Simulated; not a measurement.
# Li3YbCu2, r2SCAN +U: a self-consistent calculation at fixed positions

Program: an electronic-structure code (development build), plane waves with its own PAW datasets. The cell is a known structure type with other elements put in, at an estimated volume. It was generated, and needn't be a real material.

## Input

Lengths are in Å, energies in eV and positions fractional. Keys for the starting density, mixing and convergence are left out.

```yaml
crystal:
  lattice:
    - [2.0196693, 3.49816631, 0.0]
    - [-2.0196693, 3.49816631, 0.0]
    - [0.0, 0.0, 6.43479603]
  atoms:
    - { symbol: Li, position: [0.3333, 0.3334, 0.644] }
    - { symbol: Li, position: [0.6667, 0.6666, 0.356] }
    - { symbol: Li, position: [0.0, 0.0, 0.5] }
    - { symbol: Yb, position: [0.0, 0.0, 0.0] }
    - { symbol: Cu, position: [0.3333, 0.3334, 0.25219] }
    - { symbol: Cu, position: [0.6667, 0.6666, 0.74781] }
kpoints:
  mp_grid: { grid: [5, 5, 3], shift: [0.0, 0.0, 0.5] }
magnetization:
  spin_polarized: false
scf:
  occupations: { method: fermi_dirac }
hamiltonian:
  pseudopotentials: { kind: paw }
  xc: r2scan
  hubbard:
    projectors: all-electron-ortho-atomic
    sites:
      - { species: Cu, l: d, u: 4.84, j: 0.85 }
      - { species: Yb, l: f, u: 7.27, j: 0.74 }
basis:
  ecutwfc: 500
```

## Result

- Free energy: -27681.9772 eV per cell, -4613.6629 eV per atom (its zero depends on the PAW datasets)
- Energy extrapolated to zero smearing: -27681.9272 eV per cell
- Valence electrons: 71
- k-points at the start of the run: 24
- Spin: not polarised

Electrons near each atom are the smooth valence density's integral over a sphere (radii in Å: Li 1.40, Yb 1.40, Cu 1.40). The spheres may overlap, only waves up to 11 Å⁻¹ are summed, and the values aren't ionic charges.

| Atom | Electrons |
|---|---|
| Li 1 | 3.01 |
| Li 2 | 3.01 |
| Li 3 | 2.81 |
| Yb 4 | 22.14 |
| Cu 5 | 18.52 |
| Cu 6 | 18.52 |

Eigenvalues of the Hubbard occupation matrices (for one spin):

- Yb 4 4f: 0.99 0.99 0.99 0.99 0.99 0.99 1.00
- Cu 5 3d: 0.98 0.98 0.99 0.99 0.99
- Cu 6 3d: 0.98 0.98 0.99 0.99 0.99

Long-wave Fourier components of the smooth valence density, as its integral over the cell times exp(-iG·r), in electrons:

| h k l | d, Å | Re | Im |
|---|---|---|---|
| 0 0 1 | 6.435 | 15.4 | 0.00 |
| 0 1 0 | 3.498 | 2.30 | 0.00 |
| 1 1 0 | 3.498 | 2.32 | 0.00 |
| 1 0 0 | 3.498 | 2.32 | 0.00 |
| 0 0 2 | 3.217 | -11.9 | 0.00 |
| 0 1 1 | 3.073 | -6.72 | 0.00 |
| 0 1 -1 | 3.073 | 39.3 | 0.00 |
| 1 1 1 | 3.073 | 39.3 | 0.00 |
| 1 1 -1 | 3.073 | -6.73 | 0.00 |
| 1 0 1 | 3.073 | -6.73 | 0.00 |
| 1 0 -1 | 3.073 | 39.3 | 0.00 |
| 0 1 2 | 2.368 | 26.9 | 0.00 |
| 0 1 -2 | 2.368 | 31.0 | 0.00 |
| 1 0 2 | 2.368 | 26.8 | 0.00 |

This state isn't known to be the ground state.
